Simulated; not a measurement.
# Mn4O8H4, PBE: a self-consistent calculation at fixed positions

Program: an electronic-structure code (development build), plane waves with its own PAW datasets. The cell is a slab in vacuum. It was generated, and needn't be a real material.

## Input

Lengths are in Å, energies in eV and positions fractional. Keys for the starting density, mixing and convergence are left out.

```yaml
crystal:
  lattice:
    - [5.216488, 0.0, 0.0]
    - [-2.114845, -4.76281, 0.0]
    - [0.0, 0.0, 20.84742455]
  atoms:
    - { symbol: Mn, position: [0.776429, 0.761865, 0.44564652], spin: 4.5 }
    - { symbol: Mn, position: [0.233845, 0.737101, 0.57288334], spin: 4.5 }
    - { symbol: Mn, position: [0.244022, 0.233757, 0.43555215], spin: 4.5 }
    - { symbol: Mn, position: [0.745137, 0.242392, 0.56219695], spin: 4.5 }
    - { symbol: O, position: [0.874001, 0.112766, 0.4803366] }
    - { symbol: O, position: [0.127662, 0.361226, 0.59227578] }
    - { symbol: O, position: [0.141511, 0.881613, 0.4115523] }
    - { symbol: O, position: [0.885066, 0.642959, 0.5345417] }
    - { symbol: O, position: [0.376726, 0.635936, 0.46843997] }
    - { symbol: O, position: [0.612829, 0.85384, 0.59043266] }
    - { symbol: O, position: [0.606178, 0.354381, 0.40772422] }
    - { symbol: O, position: [0.360961, 0.113485, 0.53490554] }
    - { symbol: H, position: [0.278259, 0.728796, 0.44801227] }
    - { symbol: H, position: [0.691532, 0.785298, 0.56750507] }
    - { symbol: H, position: [0.693465, 0.279714, 0.43346081] }
    - { symbol: H, position: [0.295595, 0.225081, 0.56251069] }
kpoints:
  mp_grid: { grid: [4, 4, 1], shift: [0.5, 0.5, 0.0] }
magnetization:
  spin_polarized: true
scf:
  occupations: { method: cold, width: 0.0224 }
hamiltonian:
  pseudopotentials: { kind: paw }
  xc: pbe
efield:
  axis: 3
  dipole_correction: true
basis:
  ecutwfc: 420
```

## Result

- Free energy: -20197.0554 eV per cell, -1262.3160 eV per atom (its zero depends on the PAW datasets)
- Energy extrapolated to zero smearing: -20197.0554 eV per cell
- Valence electrons: 112
- k-points at the start of the run: 8
- Spin: collinear
- Total spin moment of the cell: about 0.0 μB

Electrons near each atom are the smooth valence density's integral over a sphere (radii in Å: Mn 1.40, O 0.95, H 0.66). The spheres may overlap, only waves up to 11 Å⁻¹ are summed, and the values aren't ionic charges. The spin moments are the program's own, from other spheres that don't overlap.

| Atom | Electrons | Spin moment, μB |
|---|---|---|
| Mn 1 | 15.09 | 2.91 |
| Mn 2 | 15.30 | 2.97 |
| Mn 3 | 15.31 | -2.87 |
| Mn 4 | 15.00 | -3.04 |
| O 5 | 5.71 | -0.02 |
| O 6 | 5.68 | 0.03 |
| O 7 | 5.74 | -0.03 |
| O 8 | 5.71 | 0.08 |
| O 9 | 5.92 | 0.02 |
| O 10 | 6.09 | 0.01 |
| O 11 | 5.97 | -0.01 |
| O 12 | 5.93 | -0.02 |
| H 13 | 1.18 | 0.00 |
| H 14 | 1.64 | 0.00 |
| H 15 | 1.30 | 0.00 |
| H 16 | 1.09 | 0.00 |

Long-wave Fourier components of the smooth valence density, as its integral over the cell times exp(-iG·r), in electrons:

| h k l | d, Å | Re | Im |
|---|---|---|---|
| 0 0 1 | 20.847 | -102 | 2.19 |
| 0 0 2 | 10.424 | 74.2 | -3.47 |
| 0 0 3 | 6.949 | -37.1 | 3.29 |
| 0 0 4 | 5.212 | 0.26 | -1.65 |
| 1 0 0 | 4.768 | 1.99 | -1.87 |
| 0 1 0 | 4.763 | 3.58 | 0.81 |
| 1 0 1 | 4.648 | -2.33 | 1.36 |
| 1 0 -1 | 4.648 | -1.70 | 0.71 |
| 0 1 1 | 4.643 | -5.22 | -1.83 |
| 0 1 -1 | 4.643 | -1.72 | 0.12 |
| 1 -1 0 | 4.371 | 0.77 | -1.96 |
| 1 0 2 | 4.336 | 2.81 | 0.74 |
| 1 0 -2 | 4.336 | 1.33 | 1.59 |
| 0 1 2 | 4.332 | 5.69 | 2.58 |

This state isn't known to be the ground state.
